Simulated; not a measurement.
# Si4Pd4Er4, r2SCAN: a self-consistent calculation at fixed positions

Program: an electronic-structure code (development build), plane waves with its own PAW datasets. The cell is a known structure type with other elements put in, at an estimated volume. It was generated, and needn't be a real material.

## Input

Lengths are in Å, energies in eV and positions fractional. Keys for the starting density, mixing and convergence are left out.

```yaml
crystal:
  lattice:
    - [6.845874, 0.0, 0.0]
    - [0.0, 4.227999, 0.0]
    - [0.0, 0.0, 7.567177]
  atoms:
    - { symbol: Si, position: [0.255, 0.25, 0.3733] }
    - { symbol: Si, position: [0.245, 0.75, 0.8733] }
    - { symbol: Si, position: [0.755, 0.25, 0.1267] }
    - { symbol: Si, position: [0.745, 0.75, 0.6267] }
    - { symbol: Pd, position: [0.155, 0.25, 0.0709] }
    - { symbol: Pd, position: [0.345, 0.75, 0.5709] }
    - { symbol: Pd, position: [0.655, 0.25, 0.4291] }
    - { symbol: Pd, position: [0.845, 0.75, 0.9291] }
    - { symbol: Er, position: [0.0099, 0.25, 0.6884] }
    - { symbol: Er, position: [0.4901, 0.75, 0.1884] }
    - { symbol: Er, position: [0.5099, 0.25, 0.8116] }
    - { symbol: Er, position: [0.9901, 0.75, 0.3116] }
kpoints:
  mp_grid: { grid: [3, 4, 3], shift: [0.5, 0.0, 0.5] }
magnetization:
  spin_polarized: false
scf:
  occupations: { method: fermi_dirac }
  lower_state_search: standard
hamiltonian:
  pseudopotentials: { kind: paw }
  xc: r2scan
basis:
  ecutwfc: 500
```

## Result

- Free energy: -78895.8699 eV per cell, -6574.6558 eV per atom (its zero depends on the PAW datasets)
- Energy extrapolated to zero smearing: -78895.1190 eV per cell
- Valence electrons: 176
- k-points at the start of the run: 12
- Spin: not polarised

Electrons near each atom are the smooth valence density's integral over a sphere (radii in Å: Si 1.40, Pd 1.40, Er 1.40). The spheres may overlap, only waves up to 11 Å⁻¹ are summed, and the values aren't ionic charges.

| Atom | Electrons |
|---|---|
| Si 1 | 3.51 |
| Si 2 | 3.51 |
| Si 3 | 3.51 |
| Si 4 | 3.51 |
| Pd 5 | 17.45 |
| Pd 6 | 17.45 |
| Pd 7 | 17.45 |
| Pd 8 | 17.45 |
| Er 9 | 20.07 |
| Er 10 | 20.07 |
| Er 11 | 20.07 |
| Er 12 | 20.07 |

Long-wave Fourier components of the smooth valence density, as its integral over the cell times exp(-iG·r), in electrons:

| h k l | d, Å | Re | Im |
|---|---|---|---|
| 1 0 1 | 5.077 | 3.31 | 0.00 |
| 1 0 -1 | 5.077 | 3.31 | 0.00 |
| 0 0 2 | 3.784 | -13.3 | 0.00 |
| 0 1 1 | 3.691 | 32.3 | 0.00 |
| 0 1 -1 | 3.691 | -32.3 | 0.00 |
| 2 0 0 | 3.423 | 37.4 | 0.00 |
| 1 0 2 | 3.312 | -29.3 | 0.00 |
| 1 0 -2 | 3.312 | 29.3 | 0.00 |
| 1 1 1 | 3.249 | -31.8 | 0.00 |
| 1 1 -1 | 3.249 | -31.8 | 0.00 |
| 1 -1 1 | 3.249 | 31.8 | 0.00 |
| 1 -1 -1 | 3.249 | 31.8 | 0.00 |
| 2 0 1 | 3.119 | -12.3 | 0.00 |
| 2 0 -1 | 3.119 | 12.3 | 0.00 |

This state isn't known to be the ground state.
